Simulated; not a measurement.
# B7Os6Sc2, PBE: a self-consistent calculation at fixed positions

Program: an electronic-structure code (development build), plane waves with its own PAW datasets. The cell is a crystal's, with a point defect. It was generated, and needn't be a real material.

## Input

Lengths are in Å, energies in eV and positions fractional. Keys for the starting density, mixing and convergence are left out.

```yaml
crystal:
  lattice:
    - [2.85236, -0.026536, 0.069277]
    - [1.479233, -6.250553, 0.139407]
    - [-0.230562, 0.174404, -9.962]
  atoms:
    - { symbol: B, position: [0.68859, 0.704671, 0.755207] }
    - { symbol: Os, position: [0.210935, 0.600337, 0.394511] }
    - { symbol: Os, position: [0.811516, 0.409637, 0.894566] }
    - { symbol: Os, position: [0.807917, 0.402224, 0.609291] }
    - { symbol: Os, position: [0.196287, 0.596307, 0.103788] }
    - { symbol: B, position: [0.364085, 0.288249, 0.753918] }
    - { symbol: B, position: [0.658007, 0.734923, 0.251885] }
    - { symbol: Sc, position: [0.494607, 0.990646, 0.996454] }
    - { symbol: Sc, position: [0.482366, 0.995136, 0.500922] }
    - { symbol: B, position: [0.200508, 0.687354, 0.890572] }
    - { symbol: B, position: [0.838018, 0.313143, 0.39806] }
    - { symbol: B, position: [0.857368, 0.310973, 0.10792] }
    - { symbol: B, position: [0.140305, 0.70095, 0.604997] }
    - { symbol: Os, position: [0.999448, 0.985034, 0.755095] }
    - { symbol: Os, position: [0.988822, 0.014628, 0.247807] }
kpoints:
  mp_grid: { grid: [6, 3, 2], shift: [0.0, 0.5, 0.0] }
magnetization:
  spin_polarized: false
scf:
  occupations: { method: fermi_dirac }
  lower_state_search: "off"
hamiltonian:
  pseudopotentials: { kind: paw }
  xc: pbe
basis:
  ecutwfc: 420
```

## Result

- Free energy: -73673.3192 eV per cell, -4911.5546 eV per atom (its zero depends on the PAW datasets)
- Energy extrapolated to zero smearing: -73673.2079 eV per cell
- Valence electrons: 139
- k-points at the start of the run: 20
- Spin: not polarised

Electrons near each atom are the smooth valence density's integral over a sphere (radii in Å: B 1.15, Os 1.40, Sc 1.40). The spheres may overlap, only waves up to 11 Å⁻¹ are summed, and the values aren't ionic charges.

| Atom | Electrons |
|---|---|
| B 1 | 3.10 |
| Os 2 | 15.14 |
| Os 3 | 15.35 |
| Os 4 | 15.22 |
| Os 5 | 15.17 |
| B 6 | 3.35 |
| B 7 | 3.29 |
| Sc 8 | 9.80 |
| Sc 9 | 9.76 |
| B 10 | 3.13 |
| B 11 | 2.83 |
| B 12 | 2.77 |
| B 13 | 3.00 |
| Os 14 | 15.17 |
| Os 15 | 14.93 |

Long-wave Fourier components of the smooth valence density, as its integral over the cell times exp(-iG·r), in electrons:

| h k l | d, Å | Re | Im |
|---|---|---|---|
| 0 0 1 | 9.949 | 1.03 | 3.48 |
| 0 1 0 | 6.234 | -4.24 | 3.95 |
| 0 1 -1 | 5.364 | -13.2 | 1.55 |
| 0 1 1 | 5.204 | 12.7 | -0.84 |
| 0 0 2 | 4.975 | -0.76 | 0.98 |
| 0 1 -2 | 3.954 | -14.5 | -1.04 |
| 0 1 2 | 3.826 | -16.1 | -0.26 |
| 0 0 3 | 3.316 | -0.95 | -1.40 |
| 0 2 0 | 3.117 | 36.6 | 0.70 |
| 0 2 -1 | 3.003 | 23.8 | 0.33 |
| 0 1 -3 | 2.970 | -15.9 | -1.36 |
| 0 2 1 | 2.946 | -20.3 | -0.01 |
| 0 1 3 | 2.888 | 12.5 | 1.20 |
| 1 1 0 | 2.788 | 14.2 | -1.95 |

This state isn't known to be the ground state.
